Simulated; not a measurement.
# Mn2Cl6Cs2, PBEsol: a self-consistent calculation at fixed positions

Program: an electronic-structure code (development build), plane waves with its own PAW datasets. The cell is a known structure type with other elements put in, at an estimated volume. It was generated, and needn't be a real material.

## Input

Lengths are in Å, energies in eV and positions fractional. Keys for the starting density, mixing and convergence are left out.

```yaml
crystal:
  lattice:
    - [3.676116, 6.367218, 0.0]
    - [-3.676116, 6.367218, 0.0]
    - [0.0, 0.0, 6.291572]
  atoms:
    - { symbol: Mn, position: [0.0, 0.0, 0.0] }
    - { symbol: Mn, position: [0.0, 0.0, 0.5] }
    - { symbol: Cl, position: [0.153, 0.153, 0.25] }
    - { symbol: Cl, position: [0.847, 0.306, 0.75] }
    - { symbol: Cl, position: [0.694, 0.153, 0.25] }
    - { symbol: Cl, position: [0.847, 0.847, 0.75] }
    - { symbol: Cl, position: [0.153, 0.694, 0.25] }
    - { symbol: Cl, position: [0.306, 0.847, 0.75] }
    - { symbol: Cs, position: [0.3333, 0.3334, 0.75] }
    - { symbol: Cs, position: [0.6666, 0.6667, 0.25] }
kpoints:
  mp_grid: { grid: [3, 3, 3], shift: [0.0, 0.0, 0.0] }
magnetization:
  spin_polarized: false
scf:
  occupations: { method: cold, width: 0.1014 }
  lower_state_search: "off"
hamiltonian:
  pseudopotentials: { kind: paw }
  xc: pbesol
basis:
  ecutwfc: 420
```

## Result

- Free energy: -25283.6407 eV per cell, -2528.3641 eV per atom (its zero depends on the PAW datasets)
- Energy extrapolated to zero smearing: -25283.6428 eV per cell
- Valence electrons: 90
- k-points at the start of the run: 8
- Spin: not polarised

Electrons near each atom are the smooth valence density's integral over a sphere (radii in Å: Mn 1.40, Cl 1.28, Cs 1.40). The spheres may overlap, only waves up to 11 Å⁻¹ are summed, and the values aren't ionic charges.

| Atom | Electrons |
|---|---|
| Mn 1 | 14.18 |
| Mn 2 | 14.18 |
| Cl 3 | 6.17 |
| Cl 4 | 6.17 |
| Cl 5 | 6.17 |
| Cl 6 | 6.17 |
| Cl 7 | 6.17 |
| Cl 8 | 6.17 |
| Cs 9 | 6.67 |
| Cs 10 | 6.67 |

Long-wave Fourier components of the smooth valence density, as the integral over the cell of the density times exp(-iG·r), in electrons:

| h k l | d, Å | Re | Im |
|---|---|---|---|
| 0 1 0 | 6.367 | 30.1 | 0.00 |
| 1 0 0 | 6.367 | 30.1 | 0.00 |
| 1 1 0 | 6.367 | 30.1 | 0.00 |
| 0 1 1 | 4.475 | 1.85 | 0.00 |
| 0 1 -1 | 4.475 | -1.85 | 0.00 |
| 1 0 1 | 4.475 | 1.85 | 0.00 |
| 1 0 -1 | 4.475 | -1.85 | 0.00 |
| 1 1 1 | 4.475 | -1.85 | 0.00 |
| 1 1 -1 | 4.475 | 1.85 | 0.00 |
| 1 -1 0 | 3.676 | 22.9 | 0.01 |
| 1 2 0 | 3.676 | 22.9 | 0.00 |
| 2 1 0 | 3.676 | 22.9 | 0.00 |
| 0 2 0 | 3.184 | 7.04 | 0.00 |
| 2 0 0 | 3.184 | 7.04 | 0.00 |

This state isn't known to be the ground state. Spin polarisation was switched off, and a magnetic state may lie much lower.
